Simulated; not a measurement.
# Se4Y4F3, PBE: a self-consistent calculation at fixed positions

Program: an electronic-structure code (development build), plane waves with its own PAW datasets. The cell is a crystal's, with a point defect. It was generated, and needn't be a real material.

## Input

Lengths are in Å, energies in eV and positions fractional. Keys for the starting density, mixing and convergence are left out.

```yaml
crystal:
  lattice:
    - [9.954645, 0.083137, 0.260452]
    - [0.052959, 6.324038, 0.018949]
    - [0.107208, 0.012245, 4.102457]
  atoms:
    - { symbol: Se, position: [0.421909, 0.222484, 0.25533] }
    - { symbol: Se, position: [0.583437, 0.773071, 0.740341] }
    - { symbol: Se, position: [0.922123, 0.264772, 0.250971] }
    - { symbol: Se, position: [0.083403, 0.735158, 0.737847] }
    - { symbol: "Y", position: [0.165048, 0.028244, 0.255825] }
    - { symbol: "Y", position: [0.832101, 0.966318, 0.747657] }
    - { symbol: "Y", position: [0.659941, 0.463041, 0.258472] }
    - { symbol: "Y", position: [0.335086, 0.53121, 0.750698] }
    - { symbol: F, position: [0.472302, 0.090764, 0.74517] }
    - { symbol: F, position: [0.968331, 0.404906, 0.745674] }
    - { symbol: F, position: [0.030351, 0.598726, 0.254969] }
kpoints:
  mp_grid: { grid: [2, 3, 5], shift: [0.5, 0.5, 0.5] }
magnetization:
  spin_polarized: false
scf:
  occupations: { method: fermi_dirac }
  lower_state_search: "off"
hamiltonian:
  pseudopotentials: { kind: paw }
  xc: pbe
basis:
  ecutwfc: 420
```

## Result

- Free energy: -39700.2906 eV per cell, -3609.1173 eV per atom (its zero depends on the PAW datasets)
- Energy extrapolated to zero smearing: -39700.2039 eV per cell
- Valence electrons: 129
- k-points at the start of the run: 15
- Spin: not polarised

Electrons near each atom are the smooth valence density's integral over a sphere (radii in Å: Se 1.40, Y 1.40, F 0.96). The spheres may overlap, only waves up to 11 Å⁻¹ are summed, and the values aren't ionic charges.

| Atom | Electrons |
|---|---|
| Se 1 | 15.08 |
| Se 2 | 15.07 |
| Se 3 | 15.05 |
| Se 4 | 15.08 |
| Y 5 | 8.82 |
| Y 6 | 8.80 |
| Y 7 | 8.79 |
| Y 8 | 8.79 |
| F 9 | 6.68 |
| F 10 | 6.66 |
| F 11 | 6.66 |

Long-wave Fourier components of the smooth valence density, as its integral over the cell times exp(-iG·r), in electrons:

| h k l | d, Å | Re | Im |
|---|---|---|---|
| 1 0 0 | 9.943 | 6.31 | -1.24 |
| 0 1 0 | 6.323 | -3.33 | -3.38 |
| 1 1 0 | 5.376 | -4.23 | 2.95 |
| 1 -1 0 | 5.296 | -6.70 | -4.71 |
| 2 0 0 | 4.972 | 32.2 | 0.97 |
| 0 0 1 | 4.098 | -3.55 | 6.08 |
| 2 1 0 | 3.940 | 37.6 | -2.67 |
| 2 -1 0 | 3.877 | -45.8 | 6.39 |
| 1 0 1 | 3.861 | -1.54 | -5.80 |
| 1 0 -1 | 3.721 | 1.45 | 5.91 |
| 0 1 1 | 3.447 | -42.0 | 3.40 |
| 0 1 -1 | 3.431 | 42.0 | -5.34 |
| 3 0 0 | 3.314 | 4.57 | -2.52 |
| 1 1 1 | 3.312 | -15.7 | -5.84 |

This state isn't known to be the ground state.
